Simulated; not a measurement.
# HfLi2F6I2O2Cl2, BLYP: a self-consistent calculation at fixed positions

Program: an electronic-structure code (development build), plane waves with its own PAW datasets. The cell is a stack of two films. It was generated, and needn't be a real material.

## Input

Lengths are in Å, energies in eV and positions fractional. Keys for the starting density, mixing and convergence are left out.

```yaml
crystal:
  lattice:
    - [4.376909, 0.004836, 0.136694]
    - [-0.00927, -8.516965, -0.09005]
    - [0.204191, 0.070171, 6.514481]
  atoms:
    - { symbol: Hf, position: [0.322434, 0.488898, 0.222122] }
    - { symbol: Li, position: [0.793112, 0.133615, 0.220144] }
    - { symbol: Li, position: [0.80791, 0.820131, 0.203594] }
    - { symbol: F, position: [0.597296, 0.293384, 0.358165] }
    - { symbol: F, position: [0.540257, 0.645851, 0.355711] }
    - { symbol: F, position: [0.583203, 0.978578, 0.360346] }
    - { symbol: F, position: [0.03798, 0.96959, 0.070164] }
    - { symbol: F, position: [0.058388, 0.314764, 0.054923] }
    - { symbol: F, position: [0.077858, 0.656604, 0.095383] }
    - { symbol: I, position: [0.827452, 0.138954, 0.613835] }
    - { symbol: I, position: [0.330257, 0.908512, 0.852008] }
    - { symbol: O, position: [0.844574, 0.994617, 0.875666] }
    - { symbol: O, position: [0.342646, 0.049018, 0.592396] }
    - { symbol: Cl, position: [0.851428, 0.366304, 0.832379] }
    - { symbol: Cl, position: [0.276996, 0.681429, 0.595365] }
kpoints:
  mp_grid: { grid: [4, 2, 3], shift: [0.5, 0.0, 0.5] }
magnetization:
  spin_polarized: false
scf:
  occupations: { method: fermi_dirac }
  lower_state_search: "off"
hamiltonian:
  pseudopotentials: { kind: paw }
  xc: blyp
basis:
  ecutwfc: 420
```

## Result

- Free energy: -39377.4009 eV per cell, -2625.1601 eV per atom (its zero depends on the PAW datasets)
- Energy extrapolated to zero smearing: -39377.3013 eV per cell
- Valence electrons: 134
- k-points at the start of the run: 12
- Spin: not polarised

Electrons near each atom are the smooth valence density's integral over a sphere (radii in Å: Hf 1.40, Li 1.40, F 0.96, I 1.40, O 0.95, Cl 1.28). The spheres may overlap, only waves up to 11 Å⁻¹ are summed, and the values aren't ionic charges.

| Atom | Electrons |
|---|---|
| Hf 1 | 24.09 |
| Li 2 | 3.87 |
| Li 3 | 3.63 |
| F 4 | 6.72 |
| F 5 | 6.85 |
| F 6 | 6.73 |
| F 7 | 6.91 |
| F 8 | 6.79 |
| F 9 | 6.74 |
| I 10 | 15.07 |
| I 11 | 15.28 |
| O 12 | 5.66 |
| O 13 | 5.56 |
| Cl 14 | 6.42 |
| Cl 15 | 6.33 |

Long-wave Fourier components of the smooth valence density, as its integral over the cell times exp(-iG·r), in electrons:

| h k l | d, Å | Re | Im |
|---|---|---|---|
| 0 1 0 | 8.515 | 7.22 | -4.77 |
| 0 0 1 | 6.504 | 5.24 | -14.8 |
| 0 1 -1 | 5.223 | -6.27 | -27.9 |
| 0 1 1 | 5.117 | -1.05 | 43.4 |
| 1 0 0 | 4.370 | -5.04 | -13.7 |
| 0 2 0 | 4.258 | 25.5 | -0.13 |
| 1 -1 0 | 3.890 | -13.4 | 28.1 |
| 1 1 0 | 3.886 | 27.1 | 11.2 |
| 1 0 1 | 3.737 | 12.1 | -1.28 |
| 0 2 -1 | 3.598 | 9.97 | 34.8 |
| 0 2 1 | 3.528 | 8.05 | 14.2 |
| 1 0 -1 | 3.527 | 31.3 | -27.8 |
| 1 -1 1 | 3.439 | 19.6 | -25.8 |
| 1 1 1 | 3.406 | 25.8 | -0.80 |

This state isn't known to be the ground state.
